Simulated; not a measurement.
# O, PBE: a self-consistent calculation at fixed positions

Program: an electronic-structure code (development build), plane waves with its own PAW datasets. The system is an isolated atom, molecule or cluster in a periodic box.

## Input

Lengths are in Å, energies in eV and positions fractional. Keys for the starting density, mixing and convergence are left out.

```yaml
crystal:
  lattice:
    - [8.717633, 0.0, 0.0]
    - [0.0, 7.349787, 0.0]
    - [0.0, 0.0, 6.694788]
  atoms:
    - { symbol: O, position: [0.914377, 0.970724, 0.586823] }
kpoints:
  mp_grid: { grid: [1, 1, 1], shift: [0.0, 0.0, 0.0] }
magnetization:
  spin_polarized: false
scf:
  occupations: { method: fermi_dirac }
  lower_state_search: "off"
hamiltonian:
  pseudopotentials: { kind: paw }
  xc: pbe
basis:
  ecutwfc: 420
```

## Result

- Free energy: -560.3376 eV per cell, -560.3376 eV per atom (its zero depends on the PAW datasets)
- Energy extrapolated to zero smearing: -560.1466 eV per cell
- Valence electrons: 6
- k-points at the start of the run: 1
- Spin: not polarised

Electrons near each atom are the smooth valence density's integral over a sphere (radii in Å: O 0.95). The spheres may overlap, only waves up to 11 Å⁻¹ are summed, and the values aren't ionic charges.

| Atom | Electrons |
|---|---|
| O 1 | 5.00 |

Long-wave Fourier components of the smooth valence density, as its integral over the cell times exp(-iG·r), in electrons:

| h k l | d, Å | Re | Im |
|---|---|---|---|
| 1 0 0 | 8.718 | 4.92 | 2.93 |
| 0 1 0 | 7.350 | 5.53 | 1.03 |
| 0 0 1 | 6.695 | -4.74 | 2.88 |
| 1 1 0 | 5.619 | 4.03 | 3.55 |
| 1 -1 0 | 5.619 | 5.04 | 1.86 |
| 1 0 1 | 5.310 | -5.30 | 0.04 |
| 1 0 -1 | 5.310 | -2.48 | -4.69 |
| 0 1 1 | 4.949 | -4.87 | 1.84 |
| 0 1 -1 | 4.949 | -3.88 | -3.47 |
| 2 0 0 | 4.359 | 2.38 | 4.41 |
| 1 1 1 | 4.304 | -4.91 | -0.88 |
| 1 1 -1 | 4.304 | -1.49 | -4.76 |
| 1 -1 1 | 4.304 | -4.90 | 0.95 |
| 1 -1 -1 | 4.304 | -3.10 | -3.91 |

This state isn't known to be the ground state.
